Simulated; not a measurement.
# Sr2WNiF6, revPBE: a self-consistent calculation at fixed positions

Program: an electronic-structure code (development build), plane waves with its own PAW datasets. The cell is a known structure type with other elements put in, at an estimated volume. It was generated, and needn't be a real material.

## Input

Lengths are in Å, energies in eV and positions fractional. Keys for the starting density, mixing and convergence are left out.

```yaml
crystal:
  lattice:
    - [0.0, 4.08223772, 4.08223772]
    - [4.08223772, 0.0, 4.08223772]
    - [4.08223772, 4.08223772, 0.0]
  atoms:
    - { symbol: Sr, position: [0.25, 0.25, 0.25] }
    - { symbol: Sr, position: [0.75, 0.75, 0.75] }
    - { symbol: W, position: [0.0, 0.0, 0.0] }
    - { symbol: Ni, position: [0.5, 0.5, 0.5] }
    - { symbol: F, position: [0.753, 0.247, 0.247] }
    - { symbol: F, position: [0.247, 0.753, 0.247] }
    - { symbol: F, position: [0.247, 0.753, 0.753] }
    - { symbol: F, position: [0.753, 0.247, 0.753] }
    - { symbol: F, position: [0.247, 0.247, 0.753] }
    - { symbol: F, position: [0.753, 0.753, 0.247] }
kpoints:
  mp_grid: { grid: [4, 4, 4], shift: [0.0, 0.0, 0.0] }
magnetization:
  spin_polarized: false
scf:
  occupations: { method: fermi_dirac }
  lower_state_search: "off"
hamiltonian:
  pseudopotentials: { kind: paw }
  xc: revpbe
basis:
  ecutwfc: 420
```

## Result

- Free energy: -28193.3497 eV per cell, -2819.3350 eV per atom (its zero depends on the PAW datasets)
- Energy extrapolated to zero smearing: -28193.1198 eV per cell
- Valence electrons: 94
- k-points at the start of the run: 8
- Spin: not polarised

Electrons near each atom are the smooth valence density's integral over a sphere (radii in Å: Sr 1.40, W 1.40, Ni 1.38, F 0.96). The spheres may overlap, only waves up to 11 Å⁻¹ are summed, and the values aren't ionic charges.

| Atom | Electrons |
|---|---|
| Sr 1 | 7.98 |
| Sr 2 | 7.98 |
| W 3 | 13.17 |
| Ni 4 | 17.83 |
| F 5 | 6.77 |
| F 6 | 6.77 |
| F 7 | 6.77 |
| F 8 | 6.77 |
| F 9 | 6.77 |
| F 10 | 6.77 |

Long-wave Fourier components of the smooth valence density, as its integral over the cell times exp(-iG·r), in electrons:

| h k l | d, Å | Re | Im |
|---|---|---|---|
| 0 0 1 | 4.714 | -4.65 | 0.00 |
| 0 1 0 | 4.714 | -4.65 | 0.00 |
| 1 0 0 | 4.714 | -4.65 | 0.00 |
| 1 1 1 | 4.714 | -4.65 | 0.00 |
| 0 1 1 | 4.082 | 25.1 | 0.00 |
| 1 0 1 | 4.082 | 25.1 | 0.00 |
| 1 1 0 | 4.082 | 25.1 | 0.00 |
| 0 1 -1 | 2.887 | 18.8 | 0.00 |
| 1 0 -1 | 2.887 | 18.8 | 0.00 |
| 1 1 2 | 2.887 | 18.8 | 0.00 |
| 1 2 1 | 2.887 | 18.8 | 0.00 |
| 1 -1 0 | 2.887 | 18.8 | 0.00 |
| 2 1 1 | 2.887 | 18.8 | 0.00 |
| 0 1 2 | 2.462 | -6.77 | 0.00 |

This state isn't known to be the ground state.
